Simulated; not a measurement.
# I2PrSeO4, r2SCAN: a self-consistent calculation at fixed positions

Program: an electronic-structure code (development build), plane waves with its own PAW datasets. The cell is a known structure type with other elements put in, at an estimated volume. It was generated, and needn't be a real material.

## Input

Lengths are in Å, energies in eV and positions fractional. Keys for the starting density, mixing and convergence are left out.

```yaml
crystal:
  lattice:
    - [4.035257, 0.0, 0.0]
    - [0.0, 4.035257, 0.0]
    - [0.0, 0.0, 9.46018]
  atoms:
    - { symbol: I, position: [0.5, 0.5, 0.7234] }
    - { symbol: I, position: [0.5, 0.5, 0.2766] }
    - { symbol: Pr, position: [0.0, 0.0, 0.0] }
    - { symbol: Se, position: [0.0, 0.0, 0.5] }
    - { symbol: O, position: [0.5, 0.0, 0.84] }
    - { symbol: O, position: [0.0, 0.5, 0.84] }
    - { symbol: O, position: [0.5, 0.0, 0.16] }
    - { symbol: O, position: [0.0, 0.5, 0.16] }
kpoints:
  mp_grid: { grid: [5, 5, 2], shift: [0.0, 0.0, 0.5] }
magnetization:
  spin_polarized: false
scf:
  occupations: { method: fermi_dirac }
  lower_state_search: standard
hamiltonian:
  pseudopotentials: { kind: paw }
  xc: r2scan
basis:
  ecutwfc: 500
```

## Result

- Free energy: -29751.0609 eV per cell, -3718.8826 eV per atom (its zero depends on the PAW datasets)
- Energy extrapolated to zero smearing: -29750.8427 eV per cell
- Valence electrons: 87
- k-points at the start of the run: 6
- Spin: not polarised

Electrons near each atom are the smooth valence density's integral over a sphere (radii in Å: I 1.40, Pr 1.40, Se 1.40, O 0.95). The spheres may overlap, only waves up to 11 Å⁻¹ are summed, and the values aren't ionic charges.

| Atom | Electrons |
|---|---|
| I 1 | 14.77 |
| I 2 | 14.77 |
| Pr 3 | 10.23 |
| Se 4 | 14.64 |
| O 5 | 5.58 |
| O 6 | 5.58 |
| O 7 | 5.58 |
| O 8 | 5.58 |

Long-wave Fourier components of the smooth valence density, as its integral over the cell times exp(-iG·r), in electrons:

| h k l | d, Å | Re | Im |
|---|---|---|---|
| 0 0 1 | 9.460 | 3.53 | 0.00 |
| 0 0 2 | 4.730 | -11.8 | 0.00 |
| 0 1 0 | 4.035 | -3.88 | 0.00 |
| 1 0 0 | 4.035 | -3.88 | 0.00 |
| 0 1 1 | 3.712 | -1.17 | 0.00 |
| 0 1 -1 | 3.712 | -1.17 | 0.00 |
| 1 0 1 | 3.712 | -1.17 | 0.00 |
| 1 0 -1 | 3.712 | -1.17 | 0.00 |
| 0 0 3 | 3.153 | -13.7 | 0.00 |
| 0 1 2 | 3.070 | 35.8 | 0.00 |
| 0 1 -2 | 3.070 | 35.8 | 0.00 |
| 1 0 2 | 3.070 | 35.8 | 0.00 |
| 1 0 -2 | 3.070 | 35.8 | 0.00 |
| 1 1 0 | 2.853 | 17.4 | 0.00 |

This state isn't known to be the ground state.
